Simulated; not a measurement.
# Al4Cu2Mg2, r2SCAN +U: a self-consistent calculation at fixed positions

Program: an electronic-structure code (development build), plane waves with its own PAW datasets. The cell is strained, with displaced atoms. It was generated, and needn't be a real material.

## Input

Lengths are in Å, energies in eV and positions fractional. Keys for the starting density, mixing and convergence are left out.

```yaml
crystal:
  lattice:
    - [4.138333, 0.000644, -0.000102]
    - [2.068422, -4.77895, 0.007676]
    - [0.000181, 0.011882, -7.369665]
  atoms:
    - { symbol: Al, position: [0.416304, 0.252901, 0.958942] }
    - { symbol: Al, position: [0.626207, 0.722479, 0.4458] }
    - { symbol: Al, position: [0.637603, 0.722624, 0.056838] }
    - { symbol: Al, position: [0.332971, 0.289709, 0.548431] }
    - { symbol: Cu, position: [0.793295, 0.423108, 0.740408] }
    - { symbol: Cu, position: [0.217172, 0.560317, 0.228652] }
    - { symbol: Mg, position: [0.099472, 0.880009, 0.745422] }
    - { symbol: Mg, position: [0.972407, 0.097816, 0.248913] }
kpoints:
  mp_grid: { grid: [5, 4, 3], shift: [0.0, 0.0, 0.0] }
magnetization:
  spin_polarized: false
scf:
  occupations: { method: fermi_dirac }
  lower_state_search: "off"
hamiltonian:
  pseudopotentials: { kind: paw }
  xc: r2scan
  hubbard:
    projectors: all-electron-ortho-atomic
    sites: [{ species: Cu, l: d, u_eff: 1.95 }]
basis:
  ecutwfc: 500
```

## Result

- Free energy: -19277.1186 eV per cell, -2409.6398 eV per atom (its zero depends on the PAW datasets)
- Energy extrapolated to zero smearing: -19277.0786 eV per cell
- Valence electrons: 70
- k-points at the start of the run: 31
- Spin: not polarised

Electrons near each atom are the smooth valence density's integral over a sphere (radii in Å: Al 1.40, Cu 1.40, Mg 1.40). The spheres may overlap, only waves up to 11 Å⁻¹ are summed, and the values aren't ionic charges.

| Atom | Electrons |
|---|---|
| Al 1 | 2.00 |
| Al 2 | 1.98 |
| Al 3 | 2.05 |
| Al 4 | 1.99 |
| Cu 5 | 18.66 |
| Cu 6 | 18.74 |
| Mg 7 | 8.85 |
| Mg 8 | 8.87 |

Eigenvalues of the Hubbard occupation matrices (for one spin):

- Cu 5 3d: 0.97 0.97 0.98 0.98 0.98
- Cu 6 3d: 0.97 0.97 0.98 0.98 0.98

Long-wave Fourier components of the smooth valence density, as the integral over the cell of the density times exp(-iG·r), in electrons:

| h k l | d, Å | Re | Im |
|---|---|---|---|
| 0 0 1 | 7.370 | 1.15 | -0.17 |
| 0 1 0 | 4.779 | -18.8 | -0.69 |
| 0 1 -1 | 4.016 | -6.00 | 1.09 |
| 0 1 1 | 4.004 | 3.98 | 0.97 |
| 1 0 0 | 3.798 | 18.7 | -3.38 |
| 1 1 0 | 3.797 | 18.2 | -2.25 |
| 0 0 2 | 3.685 | -43.3 | -6.81 |
| 1 0 1 | 3.378 | -23.6 | -2.69 |
| 1 1 -1 | 3.377 | -25.1 | 1.76 |
| 1 0 -1 | 3.374 | 23.2 | -2.24 |
| 1 1 1 | 3.374 | 25.3 | 4.40 |
| 0 1 -2 | 2.923 | 13.8 | -4.10 |
| 0 1 2 | 2.914 | 15.4 | 5.49 |
| 1 0 2 | 2.647 | -21.0 | 0.93 |

This state isn't known to be the ground state.
